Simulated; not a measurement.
# CoH3O2, PBE: a self-consistent calculation at fixed positions

Program: an electronic-structure code (development build), plane waves with its own PAW datasets. The system is an isolated atom, molecule or cluster in a periodic box.

## Input

Lengths are in Å, energies in eV and positions fractional. Keys for the starting density, mixing and convergence are left out.

```yaml
crystal:
  lattice:
    - [11.98271, 0.0, 0.0]
    - [0.0, 11.98271, 0.0]
    - [0.0, 0.0, 11.98271]
  atoms:
    - { symbol: Co, position: [0.5, 0.5, 0.5], spin: 3 }
    - { symbol: H, position: [0.621383988, 0.5, 0.5] }
    - { symbol: H, position: [0.439308006, 0.605121617, 0.5] }
    - { symbol: H, position: [0.439308006, 0.394878383, 0.5] }
    - { symbol: O, position: [0.5, 0.5, 0.650061475] }
    - { symbol: O, position: [0.5, 0.5, 0.349938525] }
kpoints:
  mp_grid: { grid: [1, 1, 1], shift: [0.0, 0.0, 0.0] }
magnetization:
  spin_polarized: true
scf:
  occupations: { method: fermi_dirac, width: 0.0209 }
hamiltonian:
  pseudopotentials: { kind: paw }
  xc: pbe
basis:
  ecutwfc: 420
```

## Result

- Free energy: -6300.5845 eV per cell, -1050.0974 eV per atom (its zero depends on the PAW datasets)
- Energy extrapolated to zero smearing: -6300.5845 eV per cell
- Valence electrons: 32
- k-points at the start of the run: 1
- Spin: collinear
- Total spin moment of the cell: about 2.0 μB

Electrons near each atom are the smooth valence density's integral over a sphere (radii in Å: Co 1.39, H 0.66, O 0.95). The spheres may overlap, only waves up to 11 Å⁻¹ are summed, and the values aren't ionic charges. The spin moments are the program's own, from other spheres that don't overlap.

| Atom | Electrons | Spin moment, μB |
|---|---|---|
| Co 1 | 17.89 | 0.68 |
| H 2 | 0.62 | -0.05 |
| H 3 | 0.62 | -0.05 |
| H 4 | 0.62 | -0.05 |
| O 5 | 5.33 | 0.65 |
| O 6 | 5.33 | 0.65 |

Long-wave Fourier components of the smooth valence density, as its integral over the cell times exp(-iG·r), in electrons:

| h k l | d, Å | Re | Im |
|---|---|---|---|
| 0 0 1 | 11.983 | -26.2 | 0.00 |
| 0 1 0 | 11.983 | -30.9 | 0.00 |
| 1 0 0 | 11.983 | -30.9 | -0.04 |
| 0 1 1 | 8.473 | 25.2 | 0.00 |
| 0 1 -1 | 8.473 | 25.2 | 0.00 |
| 1 0 1 | 8.473 | 25.2 | 0.04 |
| 1 0 -1 | 8.473 | 25.2 | 0.04 |
| 1 1 0 | 8.473 | 29.8 | -0.08 |
| 1 -1 0 | 8.473 | 29.8 | -0.08 |
| 1 1 1 | 6.918 | -24.4 | 0.08 |
| 1 1 -1 | 6.918 | -24.4 | 0.08 |
| 1 -1 1 | 6.918 | -24.4 | 0.08 |
| 1 -1 -1 | 6.918 | -24.4 | 0.08 |
| 0 0 2 | 5.991 | 14.2 | 0.00 |

This state isn't known to be the ground state.
